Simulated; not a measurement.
# F6Rb2Th, r2SCAN: a self-consistent calculation at fixed positions

Program: an electronic-structure code (development build), plane waves with its own PAW datasets. The cell is strained, with displaced atoms. It was generated, and needn't be a real material.

## Input

Lengths are in Å, energies in eV and positions fractional. Keys for the starting density, mixing and convergence are left out.

```yaml
crystal:
  lattice:
    - [3.455041, 5.763825, -0.052244]
    - [-3.405272, 5.735091, -0.073629]
    - [0.011957, -0.040633, 3.844152]
  atoms:
    - { symbol: F, position: [0.227637, 0.798559, 0.488313] }
    - { symbol: F, position: [0.768967, 0.980428, 0.542506] }
    - { symbol: F, position: [0.948877, 0.226292, 0.5266] }
    - { symbol: Rb, position: [0.335027, 0.335766, 0.485748] }
    - { symbol: Rb, position: [0.644444, 0.660363, 0.453096] }
    - { symbol: F, position: [0.611451, 0.326808, 0.012794] }
    - { symbol: F, position: [0.368215, 0.985027, 0.007216] }
    - { symbol: F, position: [0.010615, 0.659251, 0.013708] }
    - { symbol: Th, position: [0.971862, 0.031083, 0.041653] }
kpoints:
  mp_grid: { grid: [3, 3, 5], shift: [0.0, 0.5, 0.0] }
magnetization:
  spin_polarized: false
scf:
  occupations: { method: fermi_dirac }
  lower_state_search: "off"
hamiltonian:
  pseudopotentials: { kind: paw }
  xc: r2scan
basis:
  ecutwfc: 500
```

## Result

- Free energy: -24675.4654 eV per cell, -2741.7184 eV per atom (its zero depends on the PAW datasets)
- Energy extrapolated to zero smearing: -24675.4654 eV per cell
- Valence electrons: 72
- k-points at the start of the run: 23
- Spin: not polarised

Electrons near each atom are the smooth valence density's integral over a sphere (radii in Å: F 0.96, Rb 1.40, Th 1.40). The spheres may overlap, only waves up to 11 Å⁻¹ are summed, and the values aren't ionic charges.

| Atom | Electrons |
|---|---|
| F 1 | 6.75 |
| F 2 | 6.76 |
| F 3 | 6.82 |
| Rb 4 | 7.50 |
| Rb 5 | 7.52 |
| F 6 | 6.76 |
| F 7 | 6.71 |
| F 8 | 6.72 |
| Th 9 | 8.43 |

Long-wave Fourier components of the smooth valence density, as its integral over the cell times exp(-iG·r), in electrons:

| h k l | d, Å | Re | Im |
|---|---|---|---|
| 1 0 0 | 5.913 | 5.28 | 1.93 |
| 0 1 0 | 5.869 | 10.4 | -0.63 |
| 1 1 0 | 5.748 | 10.9 | 2.20 |
| 0 0 1 | 3.843 | -4.94 | -2.63 |
| 1 -1 0 | 3.430 | 0.10 | -3.40 |
| 2 1 0 | 3.358 | 3.05 | 5.82 |
| 1 2 0 | 3.333 | 4.67 | -8.56 |
| 0 1 -1 | 3.240 | -0.97 | -2.46 |
| 1 0 -1 | 3.231 | 1.03 | -2.32 |
| 1 1 -1 | 3.227 | 0.00 | 3.61 |
| 1 0 1 | 3.214 | -1.55 | -0.37 |
| 0 1 1 | 3.191 | 2.41 | 0.69 |
| 1 1 1 | 3.164 | -2.64 | 2.55 |
| 2 0 0 | 2.957 | 0.14 | 3.32 |

This state isn't known to be the ground state.
